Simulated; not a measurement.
# Se2SbTl, a composed functional: a self-consistent calculation at fixed positions

Program: an electronic-structure code (development build), plane waves with its own PAW datasets. The cell is a known structure type with other elements put in, at an estimated volume. It was generated, and needn't be a real material.

## Input

Lengths are in Å, energies in eV and positions fractional. Keys for the starting density, mixing and convergence are left out.

```yaml
crystal:
  lattice:
    - [2.103217, 3.642877, 0.0]
    - [-2.103217, 3.642877, 0.0]
    - [0.0, -2.428581, 7.383999]
  atoms:
    - { symbol: Se, position: [0.243, 0.243, 0.729] }
    - { symbol: Se, position: [0.757, 0.757, 0.271] }
    - { symbol: Sb, position: [0.5, 0.5, 0.5] }
    - { symbol: Tl, position: [0.0, 0.0, 0.0] }
kpoints:
  mp_grid: { grid: [5, 5, 3], shift: [0.0, 0.0, 0.5] }
magnetization:
  spin_polarized: false
scf:
  occupations: { method: fermi_dirac }
  lower_state_search: "off"
hamiltonian:
  pseudopotentials: { kind: paw }
  xc: { exchange: { pbe: 0.42, rpbe: 0.58 }, correlation: lda }
basis:
  ecutwfc: 420
```

## Result

- Free energy: -29119.4987 eV per cell, -7279.8747 eV per atom (its zero depends on the PAW datasets)
- Energy extrapolated to zero smearing: -29119.4974 eV per cell
- Valence electrons: 60
- k-points at the start of the run: 24
- Spin: not polarised

Electrons near each atom are the smooth valence density's integral over a sphere (radii in Å: Se 1.40, Sb 1.40, Tl 1.40). The spheres may overlap, only waves up to 11 Å⁻¹ are summed, and the values aren't ionic charges.

| Atom | Electrons |
|---|---|
| Se 1 | 14.98 |
| Se 2 | 14.98 |
| Sb 3 | 12.83 |
| Tl 4 | 11.24 |

Long-wave Fourier components of the smooth valence density, as the integral over the cell of the density times exp(-iG·r), in electrons:

| h k l | d, Å | Re | Im |
|---|---|---|---|
| 0 0 1 | 7.384 | -5.85 | 0.00 |
| 0 0 2 | 3.692 | -5.19 | 0.00 |
| 1 1 -1 | 3.595 | -0.77 | 0.00 |
| 0 1 0 | 3.595 | -0.77 | 0.00 |
| 1 0 0 | 3.595 | -0.77 | 0.00 |
| 0 1 -1 | 3.461 | -5.95 | 0.00 |
| 1 0 -1 | 3.461 | -5.95 | 0.00 |
| 1 1 0 | 3.461 | -5.95 | 0.00 |
| 1 1 -2 | 3.043 | 37.7 | 0.00 |
| 0 1 1 | 3.043 | 37.7 | 0.00 |
| 1 0 1 | 3.043 | 37.7 | 0.00 |
| 0 1 -2 | 2.814 | 2.68 | 0.00 |
| 1 0 -2 | 2.814 | 2.68 | 0.00 |
| 1 1 1 | 2.814 | 2.68 | 0.00 |

This state isn't known to be the ground state.
